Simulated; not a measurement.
# Ba2Ti2O6, r2SCAN: a self-consistent calculation at fixed positions

Program: an electronic-structure code (development build), plane waves with its own PAW datasets. The cell matches entry 9014645 of the Crystallography Open Database, at 0.985 times its volume per atom.

## Input

Lengths are in Å, energies in eV and positions fractional. Keys for the starting density, mixing and convergence are left out.

```yaml
crystal:
  lattice:
    - [-3.96499331, -2.82230323, 2.83051078]
    - [-3.96499331, 2.82230323, -2.83051078]
    - [0.0, 2.82230323, 2.83051078]
  atoms:
    - { symbol: Ba, position: [0.0, 0.0, 0.0] }
    - { symbol: Ba, position: [0.5, 0.5, 0.0] }
    - { symbol: Ti, position: [0.0062, 0.4938, 0.5124] }
    - { symbol: Ti, position: [0.5062, 0.9938, 0.5124] }
    - { symbol: O, position: [0.2437, 0.7563, 0.4874] }
    - { symbol: O, position: [0.7437, 0.2563, 0.4874] }
    - { symbol: O, position: [0.24592, 0.25408, 0.50524] }
    - { symbol: O, position: [0.74592, 0.75408, 0.50524] }
    - { symbol: O, position: [0.00262, 0.49738, 0.99184] }
    - { symbol: O, position: [0.50262, 0.99738, 0.99184] }
kpoints:
  mp_grid: { grid: [3, 3, 5], shift: [0.5, 0.5, 0.5] }
magnetization:
  spin_polarized: true
scf:
  occupations: { method: fermi_dirac }
hamiltonian:
  pseudopotentials: { kind: paw }
  xc: r2scan
basis:
  ecutwfc: 500
```

## Result

- Free energy: -20367.5905 eV per cell, -2036.7590 eV per atom (its zero depends on the PAW datasets)
- Energy extrapolated to zero smearing: -20367.5905 eV per cell
- Valence electrons: 80
- k-points at the start of the run: 16
- Spin: collinear, with every site's spin moment under 0.01 μB

Electrons near each atom are the smooth valence density's integral over a sphere (radii in Å: Ba 1.40, Ti 1.40, O 0.95). The spheres may overlap, only waves up to 11 Å⁻¹ are summed, and the values aren't ionic charges.

| Atom | Electrons |
|---|---|
| Ba 1 | 7.45 |
| Ba 2 | 7.45 |
| Ti 3 | 11.76 |
| Ti 4 | 11.76 |
| O 5 | 5.75 |
| O 6 | 5.75 |
| O 7 | 5.75 |
| O 8 | 5.75 |
| O 9 | 5.75 |
| O 10 | 5.75 |

Long-wave Fourier components of the smooth valence density, as its integral over the cell times exp(-iG·r), in electrons:

| h k l | d, Å | Re | Im |
|---|---|---|---|
| 0 0 1 | 3.997 | -17.0 | 1.42 |
| 1 -1 0 | 3.997 | -17.0 | 1.42 |
| 1 1 0 | 3.965 | -17.0 | 0.00 |
| 1 -1 1 | 2.830 | 10.7 | -1.12 |
| 1 -1 -1 | 2.822 | 11.0 | 0.00 |
| 1 1 1 | 2.815 | 10.9 | -2.51 |
| 1 1 -1 | 2.815 | 10.9 | 2.51 |
| 0 2 0 | 2.815 | 10.9 | 2.51 |
| 2 0 0 | 2.815 | 10.9 | -2.51 |
| 0 2 -1 | 2.304 | 14.2 | -3.22 |
| 2 0 1 | 2.304 | 14.2 | 3.22 |
| 0 2 1 | 2.299 | 14.1 | 0.00 |
| 2 0 -1 | 2.299 | 14.1 | 0.00 |
| 0 0 2 | 1.999 | 29.4 | -0.25 |

This state isn't known to be the ground state.
